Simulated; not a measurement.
# Si2ThOs2, a composed functional: a self-consistent calculation at fixed positions

Program: an electronic-structure code (development build), plane waves with its own PAW datasets. The cell matches entry 1538228 of the Crystallography Open Database, at 0.995 times its volume per atom.

## Input

Lengths are in Å, energies in eV and positions fractional. Keys for the starting density, mixing and convergence are left out.

```yaml
crystal:
  lattice:
    - [0.0, 4.182791, 0.0]
    - [4.182791, 0.0, 0.0]
    - [2.091396, 2.091396, -4.896912]
  atoms:
    - { symbol: Si, position: [0.375, 0.375, 0.25] }
    - { symbol: Si, position: [0.625, 0.625, 0.75] }
    - { symbol: Th, position: [0.0, 0.0, 0.0] }
    - { symbol: Os, position: [0.75, 0.25, 0.5] }
    - { symbol: Os, position: [0.25, 0.75, 0.5] }
kpoints:
  mp_grid: { grid: [3, 3, 3], shift: [0, 0, 0] }
magnetization:
  spin_polarized: false
scf:
  occupations: { method: gaussian, width: 0.1481 }
hamiltonian:
  pseudopotentials: { kind: paw }
  xc: { exchange: pbe, correlation: pbe, exx: { coeff: 0.202 } }
basis:
  ecutwfc: 420
```

## Result

The hybrid ran on the mesh above. Its free energy and density were then corrected to a 5×5×4 mesh, by adding the change that a PBE run showed between the two meshes.

- Free energy: -37276.4980 eV per cell, -7455.2996 eV per atom (its zero depends on the PAW datasets)
- Valence electrons: 52
- k-points at the start of the run: 6
- Spin: not polarised

Electrons near each atom are the smooth valence density's integral over a sphere (radii in Å: Si 1.40, Th 1.40, Os 1.40). The spheres may overlap, only waves up to 11 Å⁻¹ are summed, and the values aren't ionic charges.

| Atom | Electrons |
|---|---|
| Si 1 | 4.08 |
| Si 2 | 4.08 |
| Th 3 | 8.51 |
| Os 4 | 15.15 |
| Os 5 | 15.15 |

Long-wave Fourier components of the smooth valence density, as its integral over the cell times exp(-iG·r), in electrons:

| h k l | d, Å | Re | Im |
|---|---|---|---|
| 0 0 1 | 4.897 | -18.2 | 0.00 |
| 0 1 0 | 3.847 | 3.15 | 0.00 |
| 0 1 1 | 3.847 | 3.15 | 0.00 |
| 1 0 0 | 3.847 | 3.15 | 0.00 |
| 1 0 1 | 3.847 | 3.15 | 0.00 |
| 1 1 1 | 2.958 | -12.2 | 0.00 |
| 1 -1 0 | 2.958 | -12.3 | 0.00 |
| 0 1 2 | 2.574 | 3.47 | 0.00 |
| 0 1 -1 | 2.574 | 3.48 | 0.00 |
| 1 0 2 | 2.574 | 3.47 | 0.00 |
| 1 0 -1 | 2.574 | 3.48 | 0.00 |
| 1 1 0 | 2.532 | 17.3 | 0.00 |
| 1 1 2 | 2.532 | 17.3 | 0.00 |
| 1 -1 1 | 2.532 | 17.3 | 0.00 |

This state isn't known to be the ground state.
